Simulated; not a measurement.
# Nd2Sb4Cu2, PBE: a self-consistent calculation at fixed positions

Program: an electronic-structure code (development build), plane waves with its own PAW datasets. The cell is disordered. It was generated, and needn't be a real material.

## Input

Lengths are in Å, energies in eV and positions fractional. Keys for the starting density, mixing and convergence are left out.

```yaml
crystal:
  lattice:
    - [5.890934, -0.116489, 0.81774]
    - [0.382698, 5.75453, 0.287198]
    - [-0.193207, 0.895504, 6.054189]
  atoms:
    - { symbol: Nd, position: [0.517293, 0.459823, 0.781293] }
    - { symbol: Nd, position: [0.771121, 0.047388, 0.431519] }
    - { symbol: Sb, position: [0.308767, 0.330278, 0.282525] }
    - { symbol: Sb, position: [0.026583, 0.531766, 0.589373] }
    - { symbol: Sb, position: [0.24732, 0.935677, 0.61759] }
    - { symbol: Sb, position: [0.46001, 0.922951, 0.001492] }
    - { symbol: Cu, position: [0.687061, 0.583397, 0.274033] }
    - { symbol: Cu, position: [0.056087, 0.166825, 0.946231] }
kpoints:
  mp_grid: { grid: [3, 3, 3], shift: [0.0, 0.0, 0.5] }
magnetization:
  spin_polarized: false
scf:
  occupations: { method: fermi_dirac }
  lower_state_search: "off"
hamiltonian:
  pseudopotentials: { kind: paw }
  xc: pbe
basis:
  ecutwfc: 420
```

## Result

- Free energy: -53847.8317 eV per cell, -6730.9790 eV per atom (its zero depends on the PAW datasets)
- Energy extrapolated to zero smearing: -53847.1842 eV per cell
- Valence electrons: 126
- k-points at the start of the run: 14
- Spin: not polarised

Electrons near each atom are the smooth valence density's integral over a sphere (radii in Å: Nd 1.40, Sb 1.40, Cu 1.40). The spheres may overlap, only waves up to 11 Å⁻¹ are summed, and the values aren't ionic charges.

| Atom | Electrons |
|---|---|
| Nd 1 | 11.60 |
| Nd 2 | 11.56 |
| Sb 3 | 13.19 |
| Sb 4 | 13.24 |
| Sb 5 | 13.31 |
| Sb 6 | 13.18 |
| Cu 7 | 18.36 |
| Cu 8 | 18.32 |

Long-wave Fourier components of the smooth valence density, as its integral over the cell times exp(-iG·r), in electrons:

| h k l | d, Å | Re | Im |
|---|---|---|---|
| 0 0 1 | 5.982 | -4.08 | -2.45 |
| 1 0 0 | 5.914 | -4.05 | -7.57 |
| 0 1 0 | 5.663 | -2.25 | -9.99 |
| 0 1 1 | 4.565 | 13.1 | -0.15 |
| 1 0 1 | 4.417 | 11.1 | 5.33 |
| 1 1 0 | 4.162 | -7.74 | -27.9 |
| 1 -1 0 | 4.022 | 17.3 | -0.29 |
| 1 0 -1 | 4.022 | -24.1 | -18.3 |
| 1 1 1 | 3.800 | 3.82 | -9.91 |
| 0 1 -1 | 3.772 | 12.0 | -21.4 |
| 1 -1 -1 | 3.452 | 10.5 | 30.3 |
| 1 -1 1 | 3.234 | 11.4 | -5.15 |
| 1 1 -1 | 3.130 | -2.45 | -33.1 |
| 0 0 2 | 2.991 | 1.25 | 7.40 |

This state isn't known to be the ground state.
